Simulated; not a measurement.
# Ga4Sr4Sn4, PBE: a self-consistent calculation at fixed positions

Program: an electronic-structure code (development build), plane waves with its own PAW datasets. The cell matches entry 1539879 of the Crystallography Open Database, at 1.006 times its volume per atom.

## Input

Lengths are in Å, energies in eV and positions fractional. Keys for the starting density, mixing and convergence are left out.

```yaml
crystal:
  lattice:
    - [4.561171, 0.0, 0.0]
    - [-2.280586, 3.950093, 0.0]
    - [0.0, 0.0, 18.701605]
  atoms:
    - { symbol: Ga, position: [0.3333, 0.6667, 0.1617] }
    - { symbol: Ga, position: [0.6666, 0.3333, 0.6617] }
    - { symbol: Ga, position: [0.3333, 0.6667, 0.3383] }
    - { symbol: Ga, position: [0.6667, 0.3334, 0.8383] }
    - { symbol: Sr, position: [0.0, 0.0, 0.0] }
    - { symbol: Sr, position: [0.0, 0.0, 0.5] }
    - { symbol: Sn, position: [0.3333, 0.6667, 0.6162] }
    - { symbol: Sn, position: [0.6666, 0.3333, 0.1162] }
    - { symbol: Sn, position: [0.3333, 0.6667, 0.8838] }
    - { symbol: Sn, position: [0.6667, 0.3334, 0.3838] }
    - { symbol: Sr, position: [0.0, 0.0, 0.25] }
    - { symbol: Sr, position: [0.0, 0.0, 0.75] }
kpoints:
  mp_grid: { grid: [5, 5, 1], shift: [0.0, 0.0, 0.0] }
magnetization:
  spin_polarized: false
scf:
  occupations: { method: fermi_dirac }
  lower_state_search: "off"
hamiltonian:
  pseudopotentials: { kind: paw }
  xc: pbe
basis:
  ecutwfc: 420
```

## Result

- Free energy: -53412.1998 eV per cell, -4451.0167 eV per atom (its zero depends on the PAW datasets)
- Energy extrapolated to zero smearing: -53412.1415 eV per cell
- Valence electrons: 148
- k-points at the start of the run: 9
- Spin: not polarised

Electrons near each atom are the smooth valence density's integral over a sphere (radii in Å: Ga 1.40, Sr 1.40, Sn 1.40). The spheres may overlap, only waves up to 11 Å⁻¹ are summed, and the values aren't ionic charges.

| Atom | Electrons |
|---|---|
| Ga 1 | 11.97 |
| Ga 2 | 11.97 |
| Ga 3 | 11.97 |
| Ga 4 | 11.97 |
| Sr 5 | 7.99 |
| Sr 6 | 7.99 |
| Sn 7 | 12.32 |
| Sn 8 | 12.32 |
| Sn 9 | 12.32 |
| Sn 10 | 12.32 |
| Sr 11 | 8.14 |
| Sr 12 | 8.14 |

Long-wave Fourier components of the smooth valence density, as its integral over the cell times exp(-iG·r), in electrons:

| h k l | d, Å | Re | Im |
|---|---|---|---|
| 0 0 2 | 9.351 | -16.4 | 0.00 |
| 0 0 4 | 4.675 | -41.5 | 0.00 |
| 0 1 0 | 3.950 | -16.7 | 0.01 |
| 1 0 0 | 3.950 | -16.7 | -0.01 |
| 1 -1 0 | 3.950 | -16.7 | -0.01 |
| 0 1 1 | 3.865 | 7.41 | 0.00 |
| 0 1 -1 | 3.865 | -7.41 | 0.00 |
| 1 0 1 | 3.865 | -7.41 | 0.00 |
| 1 0 -1 | 3.865 | 7.41 | 0.00 |
| 1 -1 1 | 3.865 | 7.41 | 0.00 |
| 1 -1 -1 | 3.865 | -7.41 | 0.00 |
| 0 1 2 | 3.639 | 6.71 | -0.01 |
| 0 1 -2 | 3.639 | 6.72 | 0.01 |
| 1 0 2 | 3.639 | 6.71 | 0.01 |

This state isn't known to be the ground state.
